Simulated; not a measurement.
# CaInB2F6, r2SCAN: a self-consistent calculation at fixed positions

Program: an electronic-structure code (development build), plane waves with its own PAW datasets. The cell is a known structure type with other elements put in, at an estimated volume, with no exact symmetry. It was generated, and needn't be a real material.

## Input

Lengths are in Å, energies in eV and positions fractional. Keys for the starting density, mixing and convergence are left out.

```yaml
crystal:
  lattice:
    - [2.56627608, 4.49607771, -0.0207676]
    - [-2.49167063, 4.45300343, 0.06891364]
    - [-2.61548763, 1.50064201, 5.70336068]
  atoms:
    - { symbol: Ca, position: [0.968062, 0.026678, 0.947473] }
    - { symbol: In, position: [0.543317, 0.97615, 0.506692] }
    - { symbol: B, position: [0.24251, 0.516609, 0.714302] }
    - { symbol: B, position: [0.75146, 0.507757, 0.269835] }
    - { symbol: F, position: [0.50912, 0.255705, 0.701947] }
    - { symbol: F, position: [0.291836, 0.80153, 0.7119] }
    - { symbol: F, position: [0.94905, 0.50913, 0.74515] }
    - { symbol: F, position: [0.519431, 0.811202, 0.257631] }
    - { symbol: F, position: [0.693635, 0.253205, 0.273901] }
    - { symbol: F, position: [0.070392, 0.45986, 0.299668] }
kpoints:
  mp_grid: { grid: [4, 5, 3], shift: [0.0, 0.5, 0.5] }
magnetization:
  spin_polarized: false
scf:
  occupations: { method: fermi_dirac }
  lower_state_search: "off"
hamiltonian:
  pseudopotentials: { kind: paw }
  xc: r2scan
basis:
  ecutwfc: 500
```

## Result

- Free energy: -12599.6121 eV per cell, -1259.9612 eV per atom (its zero depends on the PAW datasets)
- Energy extrapolated to zero smearing: -12599.5048 eV per cell
- Valence electrons: 71
- k-points at the start of the run: 31
- Spin: not polarised

Electrons near each atom are the smooth valence density's integral over a sphere (radii in Å: Ca 1.40, In 1.40, B 1.15, F 0.96). The spheres may overlap, only waves up to 11 Å⁻¹ are summed, and the values aren't ionic charges.

| Atom | Electrons |
|---|---|
| Ca 1 | 8.44 |
| In 2 | 11.79 |
| B 3 | 4.11 |
| B 4 | 4.55 |
| F 5 | 6.91 |
| F 6 | 6.80 |
| F 7 | 6.84 |
| F 8 | 6.90 |
| F 9 | 6.84 |
| F 10 | 6.79 |

Long-wave Fourier components of the smooth valence density, as its integral over the cell times exp(-iG·r), in electrons:

| h k l | d, Å | Re | Im |
|---|---|---|---|
| 0 0 1 | 5.648 | -10.8 | 2.98 |
| 1 1 0 | 4.314 | -6.01 | 0.44 |
| 0 1 1 | 4.268 | -2.73 | 0.61 |
| 1 0 0 | 4.263 | -6.68 | 4.15 |
| 1 1 1 | 3.975 | 8.72 | 2.09 |
| 1 0 -1 | 3.970 | 5.75 | -2.97 |
| 0 1 0 | 3.827 | 4.12 | -1.25 |
| 0 1 2 | 3.098 | 22.7 | 0.93 |
| 1 1 -1 | 3.059 | 18.0 | -6.17 |
| 1 0 1 | 3.025 | 21.6 | 2.92 |
| 0 0 2 | 2.824 | -18.8 | 1.91 |
| 1 0 -2 | 2.726 | 4.02 | -6.86 |
| 1 1 2 | 2.716 | 1.21 | 2.91 |
| 0 1 -1 | 2.632 | 0.81 | -1.81 |

This state isn't known to be the ground state.
